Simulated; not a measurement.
# Zn2Co4, r2SCAN: a self-consistent calculation at fixed positions

Program: an electronic-structure code (development build), plane waves with its own PAW datasets. The cell is a known structure type with other elements put in, at an estimated volume. It was generated, and needn't be a real material.

## Input

Lengths are in Å, energies in eV and positions fractional. Keys for the starting density, mixing and convergence are left out.

```yaml
crystal:
  lattice:
    - [4.728586, 0.0, 0.0]
    - [0.0, 4.728586, 0.0]
    - [0.0, 0.0, 3.149644]
  atoms:
    - { symbol: Zn, position: [0.0, 0.0, 0.0] }
    - { symbol: Zn, position: [0.5, 0.5, 0.5] }
    - { symbol: Co, position: [0.3024, 0.3024, 0.0] }
    - { symbol: Co, position: [0.1976, 0.8024, 0.5] }
    - { symbol: Co, position: [0.6976, 0.6976, 0.0] }
    - { symbol: Co, position: [0.8024, 0.1976, 0.5] }
kpoints:
  mp_grid: { grid: [4, 4, 6], shift: [0.0, 0.0, 0.0] }
magnetization:
  spin_polarized: false
scf:
  occupations: { method: fermi_dirac }
  lower_state_search: "off"
hamiltonian:
  pseudopotentials: { kind: paw }
  xc: r2scan
basis:
  ecutwfc: 500
```

## Result

- Free energy: -27164.4736 eV per cell, -4527.4123 eV per atom (its zero depends on the PAW datasets)
- Energy extrapolated to zero smearing: -27164.2122 eV per cell
- Valence electrons: 92
- k-points at the start of the run: 24
- Spin: not polarised

Electrons near each atom are the smooth valence density's integral over a sphere (radii in Å: Zn 1.40, Co 1.39). The spheres may overlap, only waves up to 11 Å⁻¹ are summed, and the values aren't ionic charges.

| Atom | Electrons |
|---|---|
| Zn 1 | 13.72 |
| Zn 2 | 13.72 |
| Co 3 | 17.26 |
| Co 4 | 17.26 |
| Co 5 | 17.26 |
| Co 6 | 17.26 |

Long-wave Fourier components of the smooth valence density, as its integral over the cell times exp(-iG·r), in electrons:

| h k l | d, Å | Re | Im |
|---|---|---|---|
| 1 1 0 | 3.344 | 23.5 | 0.00 |
| 1 -1 0 | 3.344 | 23.5 | 0.00 |
| 0 1 1 | 2.621 | 0.39 | 0.00 |
| 0 1 -1 | 2.621 | 0.39 | 0.00 |
| 1 0 1 | 2.621 | 0.39 | 0.00 |
| 1 0 -1 | 2.621 | 0.39 | 0.00 |
| 0 2 0 | 2.364 | -20.1 | 0.00 |
| 2 0 0 | 2.364 | -20.1 | 0.00 |
| 1 1 1 | 2.293 | -38.2 | 0.00 |
| 1 1 -1 | 2.293 | -38.2 | 0.00 |
| 1 -1 1 | 2.293 | 38.2 | 0.00 |
| 1 -1 -1 | 2.293 | 38.2 | 0.00 |
| 1 2 0 | 2.115 | 23.3 | 0.00 |
| 1 -2 0 | 2.115 | -23.3 | 0.00 |

This state isn't known to be the ground state.
